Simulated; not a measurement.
# Sb2F6N2C4H6, PBE: a self-consistent calculation at fixed positions

Program: an electronic-structure code (development build), plane waves with its own PAW datasets. The cell is a stack of two films. It was generated, and needn't be a real material.

## Input

Lengths are in Å, energies in eV and positions fractional. Keys for the starting density, mixing and convergence are left out.

```yaml
crystal:
  lattice:
    - [4.352591, 0.008732, 0.000458]
    - [0.015481, 7.736555, -0.099371]
    - [0.000942, -0.115251, 9.046544]
  atoms:
    - { symbol: Sb, position: [0.206188, 0.550601, 0.263388] }
    - { symbol: Sb, position: [0.805112, 0.045426, 0.061037] }
    - { symbol: F, position: [0.980274, 0.542267, 0.447718] }
    - { symbol: F, position: [0.228533, 0.052468, 0.022441] }
    - { symbol: F, position: [0.9267, 0.732481, 0.182676] }
    - { symbol: F, position: [0.941428, 0.366156, 0.18224] }
    - { symbol: F, position: [0.369938, 0.867391, 0.374059] }
    - { symbol: F, position: [0.366551, 0.228593, 0.372014] }
    - { symbol: "N", position: [0.192583, 0.511983, 0.723487] }
    - { symbol: "N", position: [0.083881, 0.005056, 0.78179] }
    - { symbol: C, position: [0.483553, 0.281962, 0.560818] }
    - { symbol: C, position: [0.782508, 0.78499, 0.942674] }
    - { symbol: C, position: [0.334897, 0.410057, 0.648985] }
    - { symbol: C, position: [0.952743, 0.907651, 0.854484] }
    - { symbol: H, position: [0.808574, 0.332739, 0.93248] }
    - { symbol: H, position: [0.472458, 0.828987, 0.572763] }
    - { symbol: H, position: [0.643796, 0.211078, 0.627636] }
    - { symbol: H, position: [0.622756, 0.709877, 0.870769] }
    - { symbol: H, position: [0.466512, 0.212341, 0.948771] }
    - { symbol: H, position: [0.822381, 0.709085, 0.550593] }
kpoints:
  mp_grid: { grid: [4, 3, 2], shift: [0.0, 0.5, 0.5] }
magnetization:
  spin_polarized: false
scf:
  occupations: { method: fermi_dirac }
  lower_state_search: "off"
hamiltonian:
  pseudopotentials: { kind: paw }
  xc: pbe
basis:
  ecutwfc: 420
```

## Result

- Free energy: -19665.9491 eV per cell, -983.2975 eV per atom (its zero depends on the PAW datasets)
- Energy extrapolated to zero smearing: -19665.7861 eV per cell
- Valence electrons: 104
- k-points at the start of the run: 12
- Spin: not polarised

Electrons near each atom are the smooth valence density's integral over a sphere (radii in Å: Sb 1.40, F 0.96, N 1.02, C 1.06, H 0.66). The spheres may overlap, only waves up to 11 Å⁻¹ are summed, and the values aren't ionic charges.

| Atom | Electrons |
|---|---|
| Sb 1 | 13.19 |
| Sb 2 | 13.20 |
| F 3 | 6.70 |
| F 4 | 6.78 |
| F 5 | 6.68 |
| F 6 | 6.71 |
| F 7 | 6.53 |
| F 8 | 6.51 |
| N 9 | 5.12 |
| N 10 | 5.25 |
| C 11 | 3.95 |
| C 12 | 4.05 |
| C 13 | 4.82 |
| C 14 | 5.03 |
| H 15 | 0.44 |
| H 16 | 0.39 |
| H 17 | 0.84 |
| H 18 | 0.81 |
| H 19 | 0.45 |
| H 20 | 0.40 |

Long-wave Fourier components of the smooth valence density, as the integral over the cell of the density times exp(-iG·r), in electrons:

| h k l | d, Å | Re | Im |
|---|---|---|---|
| 0 0 1 | 9.044 | 8.16 | -23.5 |
| 0 1 0 | 7.735 | 0.42 | 0.43 |
| 0 1 -1 | 5.954 | 21.1 | -8.22 |
| 0 1 1 | 5.805 | 26.8 | 10.1 |
| 0 0 2 | 4.522 | -3.61 | -0.34 |
| 1 0 0 | 4.353 | 18.9 | -12.3 |
| 0 1 -2 | 3.948 | 29.0 | -8.98 |
| 1 0 1 | 3.922 | 10.4 | 10.2 |
| 1 0 -1 | 3.922 | 18.2 | 23.1 |
| 0 2 0 | 3.867 | 15.8 | -2.91 |
| 0 1 2 | 3.861 | 13.3 | -4.45 |
| 1 1 0 | 3.800 | -9.43 | 20.0 |
| 1 -1 0 | 3.787 | -3.58 | 2.79 |
| 0 2 -1 | 3.589 | 14.1 | -8.92 |

This state isn't known to be the ground state.
